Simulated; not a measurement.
# Sn2As4Zn2, a composed functional: a self-consistent calculation at fixed positions

Program: an electronic-structure code (development build), plane waves with its own PAW datasets. The cell is a known structure type with other elements put in, at an estimated volume, with no exact symmetry. It was generated, and needn't be a real material.

## Input

Lengths are in Å, energies in eV and positions fractional. Keys for the starting density, mixing and convergence are left out.

```yaml
crystal:
  lattice:
    - [-0.10222405, 5.83562483, 0.08897964]
    - [5.75000243, -0.10222405, -0.07597207]
    - [2.89986224, 2.77772174, -5.84040213]
  atoms:
    - { symbol: Sn, position: [0.516057, 0.497073, 0.010541] }
    - { symbol: Sn, position: [0.240772, 0.768324, 0.507904] }
    - { symbol: As, position: [0.358997, 0.351127, 0.769154] }
    - { symbol: As, position: [0.623389, 0.096376, 0.277299] }
    - { symbol: As, position: [0.886473, 0.893284, 0.751975] }
    - { symbol: As, position: [0.07924, 0.624736, 0.265228] }
    - { symbol: Zn, position: [0.990369, 0.996493, 0.014437] }
    - { symbol: Zn, position: [0.743033, 0.242188, 0.510499] }
kpoints:
  mp_grid: { grid: [4, 4, 3], shift: [0.0, 0.0, 0.5] }
magnetization:
  spin_polarized: false
scf:
  occupations: { method: fermi_dirac }
  lower_state_search: "off"
hamiltonian:
  pseudopotentials: { kind: paw }
  xc: { exchange: pbe, correlation: lda }
basis:
  ecutwfc: 420
```

## Result

- Free energy: -38440.1438 eV per cell, -4805.0180 eV per atom (its zero depends on the PAW datasets)
- Energy extrapolated to zero smearing: -38440.1424 eV per cell
- Valence electrons: 112
- k-points at the start of the run: 26
- Spin: not polarised

Electrons near each atom are the smooth valence density's integral over a sphere (radii in Å: Sn 1.40, As 1.40, Zn 1.40). The spheres may overlap, only waves up to 11 Å⁻¹ are summed, and the values aren't ionic charges.

| Atom | Electrons |
|---|---|
| Sn 1 | 12.34 |
| Sn 2 | 12.49 |
| As 3 | 14.20 |
| As 4 | 14.36 |
| As 5 | 14.32 |
| As 6 | 14.19 |
| Zn 7 | 11.50 |
| Zn 8 | 11.43 |

Long-wave Fourier components of the smooth valence density, as its integral over the cell times exp(-iG·r), in electrons:

| h k l | d, Å | Re | Im |
|---|---|---|---|
| 0 0 1 | 5.843 | -1.81 | -0.29 |
| 1 0 0 | 5.281 | 3.12 | 2.23 |
| 0 1 1 | 5.209 | -0.09 | -0.47 |
| 1 0 1 | 5.157 | 2.89 | -0.26 |
| 0 1 0 | 5.105 | 4.89 | 0.15 |
| 1 -1 0 | 4.166 | 0.70 | -3.96 |
| 1 1 1 | 4.024 | 0.06 | 2.54 |
| 1 -1 -1 | 3.457 | 41.6 | -40.1 |
| 1 -1 1 | 3.330 | 38.4 | 40.6 |
| 1 1 0 | 3.318 | 29.6 | 42.4 |
| 1 1 2 | 3.310 | 32.3 | -47.1 |
| 1 0 -1 | 3.285 | -3.74 | 0.21 |
| 0 1 2 | 3.263 | 0.64 | -0.47 |
| 1 0 2 | 3.196 | -2.43 | -2.04 |

This state isn't known to be the ground state.
